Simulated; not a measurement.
# O2Y2Se, PBE: a self-consistent calculation at fixed positions

Program: an electronic-structure code (development build), plane waves with its own PAW datasets. The cell is a known structure type with other elements put in, at an estimated volume. It was generated, and needn't be a real material.

## Input

Lengths are in Å, energies in eV and positions fractional. Keys for the starting density, mixing and convergence are left out.

```yaml
crystal:
  lattice:
    - [3.886717, 0.0, 0.0]
    - [-1.943359, 3.365998, 0.0]
    - [0.0, 0.0, 6.911428]
  atoms:
    - { symbol: O, position: [0.3333, 0.6667, 0.62] }
    - { symbol: O, position: [0.6667, 0.3333, 0.38] }
    - { symbol: "Y", position: [0.3333, 0.6667, 0.29] }
    - { symbol: "Y", position: [0.6667, 0.3333, 0.71] }
    - { symbol: Se, position: [0.0, 0.0, 0.0] }
kpoints:
  mp_grid: { grid: [5, 5, 3], shift: [0.0, 0.0, 0.5] }
magnetization:
  spin_polarized: false
scf:
  occupations: { method: fermi_dirac }
  lower_state_search: "off"
hamiltonian:
  pseudopotentials: { kind: paw }
  xc: pbe
basis:
  ecutwfc: 420
```

## Result

- Free energy: -14311.8499 eV per cell, -2862.3700 eV per atom (its zero depends on the PAW datasets)
- Energy extrapolated to zero smearing: -14311.8499 eV per cell
- Valence electrons: 50
- k-points at the start of the run: 24
- Spin: not polarised

Electrons near each atom are the smooth valence density's integral over a sphere (radii in Å: O 0.95, Y 1.40, Se 1.40). The spheres may overlap, only waves up to 11 Å⁻¹ are summed, and the values aren't ionic charges.

| Atom | Electrons |
|---|---|
| O 1 | 5.69 |
| O 2 | 5.69 |
| Y 3 | 8.90 |
| Y 4 | 8.90 |
| Se 5 | 15.17 |

Long-wave Fourier components of the smooth valence density, as its integral over the cell times exp(-iG·r), in electrons:

| h k l | d, Å | Re | Im |
|---|---|---|---|
| 0 0 1 | 6.911 | 1.88 | 0.00 |
| 0 0 2 | 3.456 | 1.97 | 0.00 |
| 0 1 0 | 3.366 | 0.87 | 0.00 |
| 1 0 0 | 3.366 | 0.87 | 0.00 |
| 1 -1 0 | 3.366 | 0.86 | 0.00 |
| 0 1 1 | 3.026 | 19.2 | 0.00 |
| 0 1 -1 | 3.026 | 12.3 | 0.00 |
| 1 0 1 | 3.026 | 12.3 | 0.00 |
| 1 0 -1 | 3.026 | 19.2 | 0.00 |
| 1 -1 1 | 3.026 | 19.2 | 0.00 |
| 1 -1 -1 | 3.026 | 12.3 | 0.00 |
| 0 1 2 | 2.411 | 15.7 | 0.00 |
| 0 1 -2 | 2.411 | 9.21 | 0.00 |
| 1 0 2 | 2.411 | 9.21 | 0.00 |

This state isn't known to be the ground state.
